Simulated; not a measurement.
# Cd6Lu2, a composed functional: a self-consistent calculation at fixed positions

Program: an electronic-structure code (development build), plane waves with its own PAW datasets. The cell is strained, with displaced atoms. It was generated, and needn't be a real material.

## Input

Lengths are in Å, energies in eV and positions fractional. Keys for the starting density, mixing and convergence are left out.

```yaml
crystal:
  lattice:
    - [3.776825, 5.339841, -0.092057]
    - [3.625932, -5.2374, 0.066407]
    - [0.01714, 0.071887, -4.71021]
  atoms:
    - { symbol: Cd, position: [0.306073, 0.113379, 0.748235] }
    - { symbol: Cd, position: [0.695942, 0.883136, 0.254537] }
    - { symbol: Cd, position: [0.113151, 0.311963, 0.245111] }
    - { symbol: Cd, position: [0.877729, 0.688291, 0.748301] }
    - { symbol: Lu, position: [0.369001, 0.638808, 0.747229] }
    - { symbol: Lu, position: [0.633591, 0.372646, 0.258117] }
    - { symbol: Cd, position: [0.817942, 0.173847, 0.756115] }
    - { symbol: Cd, position: [0.174104, 0.819877, 0.254516] }
kpoints:
  mp_grid: { grid: [3, 3, 4], shift: [0.0, 0.5, 0.0] }
magnetization:
  spin_polarized: false
scf:
  occupations: { method: fermi_dirac }
  lower_state_search: "off"
hamiltonian:
  pseudopotentials: { kind: paw }
  xc:
    exchange: { pbe: { weight: 1.0, kappa: 0.996, mu: 0.2214 } }
    correlation: pbesol
basis:
  ecutwfc: 420
```

## Result

- Free energy: -79118.6645 eV per cell, -9889.8331 eV per atom (its zero depends on the PAW datasets)
- Energy extrapolated to zero smearing: -79118.6286 eV per cell
- Valence electrons: 170
- k-points at the start of the run: 19
- Spin: not polarised

Electrons near each atom are the smooth valence density's integral over a sphere (radii in Å: Cd 1.40, Lu 1.40). The spheres may overlap, only waves up to 11 Å⁻¹ are summed, and the values aren't ionic charges.

| Atom | Electrons |
|---|---|
| Cd 1 | 18.81 |
| Cd 2 | 18.83 |
| Cd 3 | 18.80 |
| Cd 4 | 18.82 |
| Lu 5 | 22.79 |
| Lu 6 | 22.79 |
| Cd 7 | 18.82 |
| Cd 8 | 18.82 |

Long-wave Fourier components of the smooth valence density, as its integral over the cell times exp(-iG·r), in electrons:

| h k l | d, Å | Re | Im |
|---|---|---|---|
| 1 0 0 | 6.144 | -0.16 | 1.48 |
| 0 1 0 | 5.984 | -0.78 | 1.69 |
| 1 -1 0 | 5.285 | -0.73 | -0.10 |
| 0 0 1 | 4.708 | -1.59 | 0.04 |
| 1 0 1 | 3.779 | 10.3 | -1.95 |
| 0 1 -1 | 3.722 | 9.43 | -3.02 |
| 1 1 0 | 3.700 | 14.3 | -1.23 |
| 1 0 -1 | 3.697 | -7.53 | 1.46 |
| 0 1 1 | 3.679 | -8.55 | 0.56 |
| 1 -1 1 | 3.570 | -5.08 | 0.95 |
| 1 -1 -1 | 3.464 | 4.78 | 2.54 |
| 2 -1 0 | 3.216 | -2.41 | 1.85 |
| 1 -2 0 | 3.147 | -2.16 | 0.66 |
| 2 0 0 | 3.072 | -38.7 | -0.39 |

This state isn't known to be the ground state.
